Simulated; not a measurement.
# Sb4Se8Tl4, a composed functional: a self-consistent calculation at fixed positions

Program: an electronic-structure code (development build), plane waves with its own PAW datasets. The cell is strained, with displaced atoms. It was generated, and needn't be a real material.

## Input

Lengths are in Å, energies in eV and positions fractional. Keys for the starting density, mixing and convergence are left out.

```yaml
crystal:
  lattice:
    - [8.802079, 0.06093, -0.099472]
    - [0.027321, 3.982159, 0.091731]
    - [4.11622, 0.294846, 11.753052]
  atoms:
    - { symbol: Sb, position: [0.588039, 0.181544, 0.60792] }
    - { symbol: Sb, position: [0.426295, 0.726178, 0.401358] }
    - { symbol: Sb, position: [0.158084, 0.223131, 0.900376] }
    - { symbol: Sb, position: [0.824683, 0.781541, 0.089693] }
    - { symbol: Se, position: [0.588532, 0.215956, 0.142726] }
    - { symbol: Se, position: [0.382275, 0.686674, 0.872727] }
    - { symbol: Tl, position: [0.06552, 0.305889, 0.646217] }
    - { symbol: Tl, position: [0.959347, 0.747311, 0.358752] }
    - { symbol: Se, position: [0.626123, 0.241895, 0.380997] }
    - { symbol: Se, position: [0.3352, 0.769887, 0.61189] }
    - { symbol: Tl, position: [0.663773, 0.261245, 0.858878] }
    - { symbol: Tl, position: [0.295589, 0.785836, 0.150313] }
    - { symbol: Se, position: [0.178012, 0.20223, 0.397441] }
    - { symbol: Se, position: [0.80104, 0.757363, 0.598674] }
    - { symbol: Se, position: [0.059879, 0.250239, 0.103662] }
    - { symbol: Se, position: [0.933539, 0.733517, 0.884126] }
kpoints:
  mp_grid: { grid: [2, 5, 2], shift: [0.5, 0.5, 0.0] }
magnetization:
  spin_polarized: false
scf:
  occupations: { method: fermi_dirac }
  lower_state_search: "off"
hamiltonian:
  pseudopotentials: { kind: paw }
  xc:
    exchange: { pbe: { weight: 1.0, kappa: 0.589, mu: 0.2651 } }
    correlation: pbe
basis:
  ecutwfc: 420
```

## Result

- Free energy: -115971.1462 eV per cell, -7248.1966 eV per atom (its zero depends on the PAW datasets)
- Energy extrapolated to zero smearing: -115971.1418 eV per cell
- Valence electrons: 240
- k-points at the start of the run: 10
- Spin: not polarised

Electrons near each atom are the smooth valence density's integral over a sphere (radii in Å: Sb 1.40, Se 1.40, Tl 1.40). The spheres may overlap, only waves up to 11 Å⁻¹ are summed, and the values aren't ionic charges.

| Atom | Electrons |
|---|---|
| Sb 1 | 13.03 |
| Sb 2 | 13.12 |
| Sb 3 | 13.12 |
| Sb 4 | 13.08 |
| Se 5 | 14.95 |
| Se 6 | 15.00 |
| Tl 7 | 11.21 |
| Tl 8 | 11.25 |
| Se 9 | 15.08 |
| Se 10 | 15.08 |
| Tl 11 | 11.21 |
| Tl 12 | 11.21 |
| Se 13 | 14.99 |
| Se 14 | 15.06 |
| Se 15 | 15.14 |
| Se 16 | 15.12 |

Long-wave Fourier components of the smooth valence density, as its integral over the cell times exp(-iG·r), in electrons:

| h k l | d, Å | Re | Im |
|---|---|---|---|
| 0 0 1 | 11.790 | -3.19 | 0.28 |
| 1 0 0 | 8.340 | -0.55 | -4.30 |
| 1 0 1 | 8.146 | 20.5 | 2.72 |
| 1 0 -1 | 5.968 | 20.0 | -1.84 |
| 0 0 2 | 5.895 | 19.5 | 1.81 |
| 1 0 2 | 5.759 | 20.9 | 0.27 |
| 2 0 1 | 4.398 | -12.2 | -3.49 |
| 1 0 -2 | 4.220 | -9.56 | 0.39 |
| 2 0 0 | 4.170 | 3.07 | -9.41 |
| 1 0 3 | 4.095 | 11.4 | -2.30 |
| 2 0 2 | 4.073 | -5.05 | 14.7 |
| 0 1 0 | 3.979 | 7.89 | 0.85 |
| 0 0 3 | 3.930 | -7.12 | 2.39 |
| 0 1 1 | 3.823 | -18.4 | -11.2 |

This state isn't known to be the ground state.
